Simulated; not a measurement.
# CaO, PBE: a self-consistent calculation at fixed positions

Program: an electronic-structure code (development build), plane waves with its own PAW datasets. The cell matches entry 1011095 of the Crystallography Open Database, at 1.015 times its volume per atom.

## Input

Lengths are in Å, energies in eV and positions fractional. Keys for the starting density, mixing and convergence are left out.

```yaml
crystal:
  lattice:
    - [0.0, 2.414653, 2.414653]
    - [2.414653, 0.0, 2.414653]
    - [2.414653, 2.414653, 0.0]
  atoms:
    - { symbol: Ca, position: [0.0, 0.0, 0.0] }
    - { symbol: O, position: [0.5, 0.5, 0.5] }
kpoints:
  mp_grid: { grid: [6, 6, 6], shift: [0.0, 0.0, 0.0] }
magnetization:
  spin_polarized: false
scf:
  occupations: { method: fermi_dirac }
  lower_state_search: "off"
hamiltonian:
  pseudopotentials: { kind: paw }
  xc: pbe
basis:
  ecutwfc: 420
```

## Result

- Free energy: -2387.7229 eV per cell, -1193.8614 eV per atom (its zero depends on the PAW datasets)
- Energy extrapolated to zero smearing: -2387.7229 eV per cell
- Valence electrons: 16
- k-points at the start of the run: 16
- Spin: not polarised

Electrons near each atom are the smooth valence density's integral over a sphere (radii in Å: Ca 1.40, O 0.95). The spheres may overlap, only waves up to 11 Å⁻¹ are summed, and the values aren't ionic charges.

| Atom | Electrons |
|---|---|
| Ca 1 | 8.64 |
| O 2 | 5.66 |

Long-wave Fourier components of the smooth valence density, as its integral over the cell times exp(-iG·r), in electrons:

| h k l | d, Å | Re | Im |
|---|---|---|---|
| 0 1 0 | 2.788 | 0.96 | 0.00 |
| 1 0 0 | 2.788 | 0.96 | 0.00 |
| 1 1 1 | 2.788 | 0.96 | 0.00 |
| 0 0 1 | 2.788 | 0.96 | 0.00 |
| 0 1 1 | 2.415 | 8.46 | 0.00 |
| 1 0 1 | 2.415 | 8.46 | 0.00 |
| 1 1 0 | 2.415 | 8.46 | 0.00 |
| 1 -1 0 | 1.707 | 4.98 | 0.00 |
| 0 1 -1 | 1.707 | 4.98 | 0.00 |
| 1 0 -1 | 1.707 | 4.98 | 0.00 |
| 1 1 2 | 1.707 | 4.98 | 0.00 |
| 1 2 1 | 1.707 | 4.98 | 0.00 |
| 2 1 1 | 1.707 | 4.98 | 0.00 |
| 0 2 1 | 1.456 | 0.22 | 0.00 |

This state isn't known to be the ground state.
